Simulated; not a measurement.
# LuO3Co, a composed functional: a self-consistent calculation at fixed positions

Program: an electronic-structure code (development build), plane waves with its own PAW datasets. The cell is a known structure type with other elements put in, then strained and with its atoms displaced. It was generated, and needn't be a real material.

## Input

Lengths are in Å, energies in eV and positions fractional. Keys for the starting density, mixing and convergence are left out.

```yaml
crystal:
  lattice:
    - [3.683141, -0.034247, -0.087365]
    - [-0.034247, 3.674592, -0.074026]
    - [-0.087365, -0.074026, 3.521231]
  atoms:
    - { symbol: Lu, position: [0.998239, 0.014838, 0.991255] }
    - { symbol: O, position: [0.520256, 0.495279, 0.015123] }
    - { symbol: O, position: [0.00752, 0.520671, 0.482345] }
    - { symbol: O, position: [0.527901, 0.983629, 0.504426] }
    - { symbol: Co, position: [0.47143, 0.475129, 0.486694], spin: 3.0 }
kpoints:
  mp_grid: { grid: [3, 3, 3], shift: [0, 0, 0] }
magnetization:
  spin_polarized: true
scf:
  occupations: { method: fermi_dirac }
hamiltonian:
  pseudopotentials: { kind: paw }
  xc: { exchange: pbe, correlation: pbe, exx: { coeff: 0.077 } }
basis:
  ecutwfc: 420
```

## Result

The hybrid ran on the mesh above. Its free energy and density were then corrected to a 5×5×5 mesh, by adding the change that a PBE run showed between the two meshes.

- Free energy: -21561.1442 eV per cell, -4312.2288 eV per atom (its zero depends on the PAW datasets)
- Valence electrons: 60
- k-points at the start of the run: 14
- Spin: collinear, with every site's spin moment under 0.01 μB

Electrons near each atom are the smooth valence density's integral over a sphere (radii in Å: Lu 1.40, O 0.95, Co 1.39). The spheres may overlap, only waves up to 11 Å⁻¹ are summed, and the values aren't ionic charges.

| Atom | Electrons |
|---|---|
| Lu 1 | 22.76 |
| O 2 | 5.88 |
| O 3 | 5.83 |
| O 4 | 5.80 |
| Co 5 | 19.22 |

Long-wave Fourier components of the smooth valence density, as the integral over the cell of the density times exp(-iG·r), in electrons:

| h k l | d, Å | Re | Im |
|---|---|---|---|
| 1 0 0 | 3.679 | 0.71 | -0.93 |
| 0 1 0 | 3.672 | 0.48 | -2.88 |
| 0 0 1 | 3.516 | 0.42 | -0.96 |
| 1 -1 0 | 2.626 | 23.3 | 2.08 |
| 1 0 -1 | 2.607 | 23.1 | 0.64 |
| 0 1 -1 | 2.594 | 22.8 | -3.48 |
| 1 1 0 | 2.573 | 22.3 | 3.17 |
| 0 1 1 | 2.488 | 22.1 | 1.98 |
| 1 0 1 | 2.482 | 22.0 | 3.77 |
| 1 1 -1 | 2.143 | 13.4 | -5.55 |
| 1 -1 -1 | 2.109 | 12.9 | 0.14 |
| 1 -1 1 | 2.099 | 12.5 | -0.18 |
| 1 1 1 | 2.016 | 13.0 | -5.44 |
| 2 0 0 | 1.840 | 27.5 | 1.52 |

This state isn't known to be the ground state. A hybrid can settle in a wrong state on a partly filled d or f shell, so these values are doubtful.
